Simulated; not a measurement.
# Pd2Lu4, LDA: a self-consistent calculation at fixed positions

Program: an electronic-structure code (development build), plane waves with its own PAW datasets. The cell is a known structure type with other elements put in, at an estimated volume. It was generated, and needn't be a real material.

## Input

Lengths are in Å, energies in eV and positions fractional. Keys for the starting density, mixing and convergence are left out.

```yaml
crystal:
  lattice:
    - [1.85399183, 3.21121014, 0.0]
    - [5.5619755, -3.21121014, 0.0]
    - [0.0, 0.0, 5.70593266]
  atoms:
    - { symbol: Pd, position: [0.0, 0.0, 0.0], spin: 1.0 }
    - { symbol: Pd, position: [0.5, 0.5, 0.0], spin: 1.0 }
    - { symbol: Lu, position: [0.0, 0.33333, 0.25] }
    - { symbol: Lu, position: [0.5, 0.83333, 0.25] }
    - { symbol: Lu, position: [0.0, 0.66667, 0.75] }
    - { symbol: Lu, position: [0.5, 0.16667, 0.75] }
kpoints:
  mp_grid: { grid: [5, 3, 3], shift: [0.0, 0.5, 0.5] }
magnetization:
  spin_polarized: true
scf:
  occupations: { method: fermi_dirac }
hamiltonian:
  pseudopotentials: { kind: paw }
  xc: lda
basis:
  ecutwfc: 420
```

## Result

- Free energy: -71662.6617 eV per cell, -11943.7770 eV per atom (its zero depends on the PAW datasets)
- Energy extrapolated to zero smearing: -71662.6020 eV per cell
- Valence electrons: 136
- k-points at the start of the run: 15
- Spin: collinear, with every site's spin moment under 0.01 μB

Electrons near each atom are the smooth valence density's integral over a sphere (radii in Å: Pd 1.40, Lu 1.40). The spheres may overlap, only waves up to 11 Å⁻¹ are summed, and the values aren't ionic charges.

| Atom | Electrons |
|---|---|
| Pd 1 | 17.85 |
| Pd 2 | 17.85 |
| Lu 3 | 23.11 |
| Lu 4 | 23.11 |
| Lu 5 | 23.11 |
| Lu 6 | 23.11 |

Long-wave Fourier components of the smooth valence density, as its integral over the cell times exp(-iG·r), in electrons:

| h k l | d, Å | Re | Im |
|---|---|---|---|
| 0 0 1 | 5.706 | 31.7 | 0.00 |
| 1 -1 0 | 3.211 | -11.1 | 0.00 |
| 1 1 0 | 3.211 | -11.1 | 0.00 |
| 0 2 0 | 3.211 | -11.1 | 0.00 |
| 0 0 2 | 2.853 | -44.4 | 0.00 |
| 1 -1 1 | 2.799 | 78.8 | 0.00 |
| 1 -1 -1 | 2.799 | -35.2 | 0.00 |
| 1 1 1 | 2.799 | -35.2 | 0.00 |
| 1 1 -1 | 2.799 | 78.8 | 0.00 |
| 0 2 1 | 2.799 | 78.8 | 0.00 |
| 0 2 -1 | 2.799 | -35.2 | 0.00 |
| 1 1 2 | 2.133 | 42.9 | 0.00 |
| 1 1 -2 | 2.133 | 42.8 | 0.00 |
| 1 -1 2 | 2.133 | 42.8 | 0.00 |

This state isn't known to be the ground state.
